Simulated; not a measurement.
# GeCu2Se4CdS, PBE: a self-consistent calculation at fixed positions

Program: an electronic-structure code (development build), plane waves with its own PAW datasets. The cell is a crystal's, with a point defect. It was generated, and needn't be a real material.

## Input

Lengths are in Å, energies in eV and positions fractional. Keys for the starting density, mixing and convergence are left out.

```yaml
crystal:
  lattice:
    - [0.05115, 6.084487, 0.011925]
    - [6.182834, 0.05115, -0.249902]
    - [3.357263, 3.056353, -5.73395]
  atoms:
    - { symbol: Ge, position: [0.497202, 0.504048, 0.000349] }
    - { symbol: Cu, position: [0.248972, 0.74717, 0.495804] }
    - { symbol: Cu, position: [0.7613, 0.25445, 0.497338] }
    - { symbol: Se, position: [0.400473, 0.407283, 0.727674] }
    - { symbol: Se, position: [0.59904, 0.134897, 0.266261] }
    - { symbol: Se, position: [0.868869, 0.867903, 0.719947] }
    - { symbol: Se, position: [0.13882, 0.594145, 0.268698] }
    - { symbol: Cd, position: [0.994432, 0.994177, 0.006771] }
    - { symbol: S, position: [0.593049, 0.095833, 0.958512] }
kpoints:
  mp_grid: { grid: [4, 4, 3], shift: [0.0, 0.0, 0.5] }
magnetization:
  spin_polarized: false
scf:
  occupations: { method: fermi_dirac }
  lower_state_search: "off"
hamiltonian:
  pseudopotentials: { kind: paw }
  xc: pbe
basis:
  ecutwfc: 420
```

## Result

- Free energy: -48577.5375 eV per cell, -5397.5042 eV per atom (its zero depends on the PAW datasets)
- Energy extrapolated to zero smearing: -48577.4726 eV per cell
- Valence electrons: 142
- k-points at the start of the run: 26
- Spin: not polarised

Electrons near each atom are the smooth valence density's integral over a sphere (radii in Å: Ge 1.40, Cu 1.40, Se 1.40, Cd 1.40, S 1.32). The spheres may overlap, only waves up to 11 Å⁻¹ are summed, and the values aren't ionic charges.

| Atom | Electrons |
|---|---|
| Ge 1 | 12.88 |
| Cu 2 | 18.43 |
| Cu 3 | 18.45 |
| Se 4 | 15.02 |
| Se 5 | 15.08 |
| Se 6 | 15.03 |
| Se 7 | 15.04 |
| Cd 8 | 18.67 |
| S 9 | 5.33 |

Long-wave Fourier components of the smooth valence density, as its integral over the cell times exp(-iG·r), in electrons:

| h k l | d, Å | Re | Im |
|---|---|---|---|
| 0 1 1 | 5.602 | 5.78 | -2.00 |
| 0 0 1 | 5.601 | -8.27 | -0.49 |
| 1 0 0 | 5.357 | -1.36 | 2.39 |
| 1 0 1 | 5.335 | -5.30 | 1.30 |
| 0 1 0 | 5.221 | 3.55 | -1.63 |
| 1 1 1 | 4.368 | -7.06 | 3.33 |
| 1 -1 0 | 4.294 | -8.76 | 2.49 |
| 1 1 2 | 3.540 | 55.2 | -44.4 |
| 1 -1 -1 | 3.514 | 51.3 | -46.2 |
| 1 1 0 | 3.356 | 54.5 | 48.1 |
| 0 1 2 | 3.318 | 11.8 | -1.16 |
| 1 -1 1 | 3.311 | 50.6 | 43.5 |
| 1 0 -1 | 3.189 | 4.81 | 2.37 |
| 1 0 2 | 3.175 | 8.02 | -0.47 |

This state isn't known to be the ground state.
